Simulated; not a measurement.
# CaPd2Si2, a composed functional: a self-consistent calculation at fixed positions

Program: an electronic-structure code (development build), plane waves with its own PAW datasets. The cell is a known structure type with other elements put in, then strained and with its atoms displaced. It was generated, and needn't be a real material.

## Input

Lengths are in Å, energies in eV and positions fractional. Keys for the starting density, mixing and convergence are left out.

```yaml
crystal:
  lattice:
    - [0.093599, 4.1466, -0.007528]
    - [4.169229, 0.093599, -0.011887]
    - [2.1452, 2.12883, -4.922716]
  atoms:
    - { symbol: Ca, position: [0.001115, 0.953866, 0.015743] }
    - { symbol: Pd, position: [0.802777, 0.246669, 0.480907] }
    - { symbol: Pd, position: [0.303433, 0.70666, 0.512462] }
    - { symbol: Si, position: [0.365822, 0.30964, 0.286906] }
    - { symbol: Si, position: [0.642898, 0.614754, 0.732136] }
kpoints:
  mp_grid: { grid: [5, 5, 4], shift: [0.5, 0.0, 0.5] }
magnetization:
  spin_polarized: false
scf:
  occupations: { method: fermi_dirac, width: 0.0385 }
  lower_state_search: "off"
hamiltonian:
  pseudopotentials: { kind: paw }
  xc: { exchange: r2scan, correlation: pbesol }
basis:
  ecutwfc: 500
```

## Result

- Free energy: -17098.4244 eV per cell, -3419.6849 eV per atom (its zero depends on the PAW datasets)
- Energy extrapolated to zero smearing: -17098.4192 eV per cell
- Valence electrons: 54
- k-points at the start of the run: 50
- Spin: not polarised

Electrons near each atom are the smooth valence density's integral over a sphere (radii in Å: Ca 1.40, Pd 1.40, Si 1.40). The spheres may overlap, only waves up to 11 Å⁻¹ are summed, and the values aren't ionic charges.

| Atom | Electrons |
|---|---|
| Ca 1 | 8.46 |
| Pd 2 | 17.81 |
| Pd 3 | 17.81 |
| Si 4 | 3.99 |
| Si 5 | 3.83 |

Long-wave Fourier components of the smooth valence density, as its integral over the cell times exp(-iG·r), in electrons:

| h k l | d, Å | Re | Im |
|---|---|---|---|
| 0 0 1 | 4.913 | -23.4 | -1.35 |
| 0 1 1 | 3.843 | 4.68 | 0.93 |
| 0 1 0 | 3.828 | 0.92 | 0.92 |
| 1 0 1 | 3.822 | 6.93 | -1.35 |
| 1 0 0 | 3.813 | 4.27 | 0.05 |
| 1 1 1 | 3.006 | -15.5 | 5.30 |
| 1 -1 0 | 2.874 | -12.9 | 8.33 |
| 0 1 2 | 2.582 | 7.32 | 0.85 |
| 1 0 2 | 2.574 | 1.91 | 0.05 |
| 1 1 2 | 2.572 | 24.8 | -2.61 |
| 0 1 -1 | 2.568 | 10.0 | 2.72 |
| 1 0 -1 | 2.565 | 4.00 | 1.18 |
| 1 1 0 | 2.557 | 24.0 | -2.52 |
| 1 -1 -1 | 2.482 | 21.6 | -10.3 |

This state isn't known to be the ground state.
